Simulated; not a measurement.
# NdRbO2, PBE: a self-consistent calculation at fixed positions

Program: an electronic-structure code (development build), plane waves with its own PAW datasets. The cell is disordered. It was generated, and needn't be a real material.

## Input

Lengths are in Å, energies in eV and positions fractional. Keys for the starting density, mixing and convergence are left out.

```yaml
crystal:
  lattice:
    - [4.468326, -0.097928, 0.517119]
    - [-0.379883, 4.21819, -0.193973]
    - [-0.02157, -0.514498, 4.266836]
  atoms:
    - { symbol: Nd, position: [0.455297, 0.331402, 0.745092] }
    - { symbol: Rb, position: [0.944685, 0.65586, 0.251467] }
    - { symbol: O, position: [0.186651, 0.812955, 0.757109] }
    - { symbol: O, position: [0.442804, 0.790147, 0.464852] }
kpoints:
  mp_grid: { grid: [4, 4, 4], shift: [0.5, 0.5, 0.0] }
magnetization:
  spin_polarized: false
scf:
  occupations: { method: fermi_dirac, width: 0.0526 }
  lower_state_search: "off"
hamiltonian:
  pseudopotentials: { kind: paw }
  xc: pbe
basis:
  ecutwfc: 420
```

## Result

- Free energy: -11729.0849 eV per cell, -2932.2712 eV per atom (its zero depends on the PAW datasets)
- Energy extrapolated to zero smearing: -11728.9722 eV per cell
- Valence electrons: 35
- k-points at the start of the run: 32
- Spin: not polarised

Electrons near each atom are the smooth valence density's integral over a sphere (radii in Å: Nd 1.40, Rb 1.40, O 0.95). The spheres may overlap, only waves up to 11 Å⁻¹ are summed, and the values aren't ionic charges.

| Atom | Electrons |
|---|---|
| Nd 1 | 11.61 |
| Rb 2 | 7.67 |
| O 3 | 5.61 |
| O 4 | 5.61 |

Long-wave Fourier components of the smooth valence density, as its integral over the cell times exp(-iG·r), in electrons:

| h k l | d, Å | Re | Im |
|---|---|---|---|
| 1 0 0 | 4.449 | -6.28 | -7.28 |
| 0 0 1 | 4.221 | -5.16 | 7.31 |
| 0 1 0 | 4.162 | -4.33 | 6.67 |
| 0 1 -1 | 3.220 | -7.63 | -4.53 |
| 1 0 1 | 3.218 | 11.9 | -7.00 |
| 1 -1 0 | 3.202 | -1.87 | -8.88 |
| 1 0 -1 | 2.927 | -2.56 | 8.51 |
| 1 1 0 | 2.899 | 3.02 | 4.25 |
| 1 -1 1 | 2.816 | 6.38 | -0.49 |
| 0 1 1 | 2.760 | 4.52 | -3.09 |
| 1 1 -1 | 2.441 | 3.80 | -3.77 |
| 1 -1 -1 | 2.349 | -2.10 | -4.89 |
| 1 1 1 | 2.341 | -3.81 | 10.1 |
| 2 0 0 | 2.224 | 5.74 | 3.54 |

This state isn't known to be the ground state.
